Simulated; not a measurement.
# Pd2Ge2Th, HSE06: a self-consistent calculation at fixed positions

Program: an electronic-structure code (development build), plane waves with its own PAW datasets. The cell is a known structure type with other elements put in, at an estimated volume. It was generated, and needn't be a real material.

## Input

Lengths are in Å, energies in eV and positions fractional. Keys for the starting density, mixing and convergence are left out.

```yaml
crystal:
  lattice:
    - [0.0, 4.285075, 0.0]
    - [4.285075, 0.0, 0.0]
    - [2.142537, 2.142537, -5.076181]
  atoms:
    - { symbol: Pd, position: [0.75, 0.25, 0.5] }
    - { symbol: Pd, position: [0.25, 0.75, 0.5] }
    - { symbol: Ge, position: [0.375, 0.375, 0.25] }
    - { symbol: Ge, position: [0.625, 0.625, 0.75] }
    - { symbol: Th, position: [0.0, 0.0, 0.0] }
kpoints:
  mp_grid: { grid: [3, 3, 2], shift: [0, 0, 0] }
magnetization:
  spin_polarized: false
scf:
  occupations: { method: gaussian, width: 0.1054 }
hamiltonian:
  pseudopotentials: { kind: paw }
  xc: hse06
basis:
  ecutwfc: 420
```

## Result

The hybrid ran on the mesh above. Its free energy and density were then corrected to a 5×5×4 mesh, by adding the change that a PBE run showed between the two meshes.

- Free energy: -35783.0329 eV per cell, -7156.6066 eV per atom (its zero depends on the PAW datasets)
- Valence electrons: 76
- k-points at the start of the run: 8
- Spin: not polarised

Electrons near each atom are the smooth valence density's integral over a sphere (radii in Å: Pd 1.40, Ge 1.40, Th 1.40). The spheres may overlap, only waves up to 11 Å⁻¹ are summed, and the values aren't ionic charges.

| Atom | Electrons |
|---|---|
| Pd 1 | 17.62 |
| Pd 2 | 17.62 |
| Ge 3 | 13.30 |
| Ge 4 | 13.30 |
| Th 5 | 8.41 |

Long-wave Fourier components of the smooth valence density, as its integral over the cell times exp(-iG·r), in electrons:

| h k l | d, Å | Re | Im |
|---|---|---|---|
| 0 0 1 | 5.076 | -23.0 | 0.00 |
| 0 1 1 | 3.948 | -9.78 | 0.00 |
| 1 0 1 | 3.948 | -9.78 | 0.00 |
| 0 1 0 | 3.948 | -9.77 | 0.00 |
| 1 0 0 | 3.948 | -9.77 | 0.00 |
| 1 1 1 | 3.030 | -0.42 | 0.00 |
| 1 -1 0 | 3.030 | -0.43 | 0.00 |
| 0 1 2 | 2.656 | 15.4 | 0.00 |
| 0 1 -1 | 2.656 | 15.5 | 0.00 |
| 1 0 2 | 2.656 | 15.4 | 0.00 |
| 1 0 -1 | 2.656 | 15.5 | 0.00 |
| 1 1 2 | 2.602 | 23.2 | 0.00 |
| 1 -1 1 | 2.602 | 23.2 | 0.00 |
| 1 -1 -1 | 2.602 | 23.2 | 0.00 |

This state isn't known to be the ground state.
